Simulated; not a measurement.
# Ga2SiMn3Ho3, PBE: a self-consistent calculation at fixed positions

Program: an electronic-structure code (development build), plane waves with its own PAW datasets. The cell is strained, with displaced atoms. It was generated, and needn't be a real material.

## Input

Lengths are in Å, energies in eV and positions fractional. Keys for the starting density, mixing and convergence are left out.

```yaml
crystal:
  lattice:
    - [3.303337, 5.904009, 0.150397]
    - [-3.266533, 5.88276, 0.238862]
    - [-0.054004, 0.137193, 4.188673]
  atoms:
    - { symbol: Ga, position: [0.338763, 0.336415, 0.983502] }
    - { symbol: Ga, position: [0.667645, 0.653125, 0.980988] }
    - { symbol: Si, position: [0.009494, 0.008032, 0.556726] }
    - { symbol: Mn, position: [0.250893, 0.744655, 0.028885] }
    - { symbol: Mn, position: [0.766882, 0.000741, 0.015854] }
    - { symbol: Mn, position: [0.982398, 0.248228, 0.993309] }
    - { symbol: Ho, position: [0.588951, 0.425095, 0.468427] }
    - { symbol: Ho, position: [0.42528, 0.014672, 0.513786] }
    - { symbol: Ho, position: [0.001706, 0.550729, 0.483764] }
kpoints:
  mp_grid: { grid: [3, 3, 4], shift: [0.0, 0.0, 0.0] }
magnetization:
  spin_polarized: false
scf:
  occupations: { method: fermi_dirac }
  lower_state_search: "off"
hamiltonian:
  pseudopotentials: { kind: paw }
  xc: pbe
basis:
  ecutwfc: 420
```

## Result

- Free energy: -53848.9385 eV per cell, -5983.2154 eV per atom (its zero depends on the PAW datasets)
- Energy extrapolated to zero smearing: -53847.9040 eV per cell
- Valence electrons: 138
- k-points at the start of the run: 19
- Spin: not polarised

Electrons near each atom are the smooth valence density's integral over a sphere (radii in Å: Ga 1.40, Si 1.40, Mn 1.40, Ho 1.40). The spheres may overlap, only waves up to 11 Å⁻¹ are summed, and the values aren't ionic charges.

| Atom | Electrons |
|---|---|
| Ga 1 | 12.36 |
| Ga 2 | 12.42 |
| Si 3 | 3.42 |
| Mn 4 | 14.44 |
| Mn 5 | 14.39 |
| Mn 6 | 14.54 |
| Ho 7 | 19.15 |
| Ho 8 | 19.06 |
| Ho 9 | 19.07 |

Long-wave Fourier components of the smooth valence density, as its integral over the cell times exp(-iG·r), in electrons:

| h k l | d, Å | Re | Im |
|---|---|---|---|
| 1 1 0 | 5.884 | -6.88 | -2.52 |
| 1 0 0 | 5.754 | -7.81 | 2.71 |
| 0 1 0 | 5.717 | -12.1 | -4.88 |
| 0 0 1 | 4.181 | 7.19 | -3.24 |
| 1 1 1 | 3.519 | 19.6 | -2.91 |
| 0 1 1 | 3.467 | 12.9 | 6.51 |
| 1 0 1 | 3.397 | 12.6 | 0.35 |
| 2 1 0 | 3.379 | -3.12 | 4.69 |
| 1 0 -1 | 3.368 | 10.5 | 1.07 |
| 1 2 0 | 3.356 | -5.77 | 2.95 |
| 1 1 -1 | 3.307 | 14.0 | 7.33 |
| 0 1 -1 | 3.289 | 9.26 | -0.81 |
| 1 -1 0 | 3.284 | -9.10 | -3.11 |
| 2 2 0 | 2.942 | 13.8 | -1.53 |

This state isn't known to be the ground state.
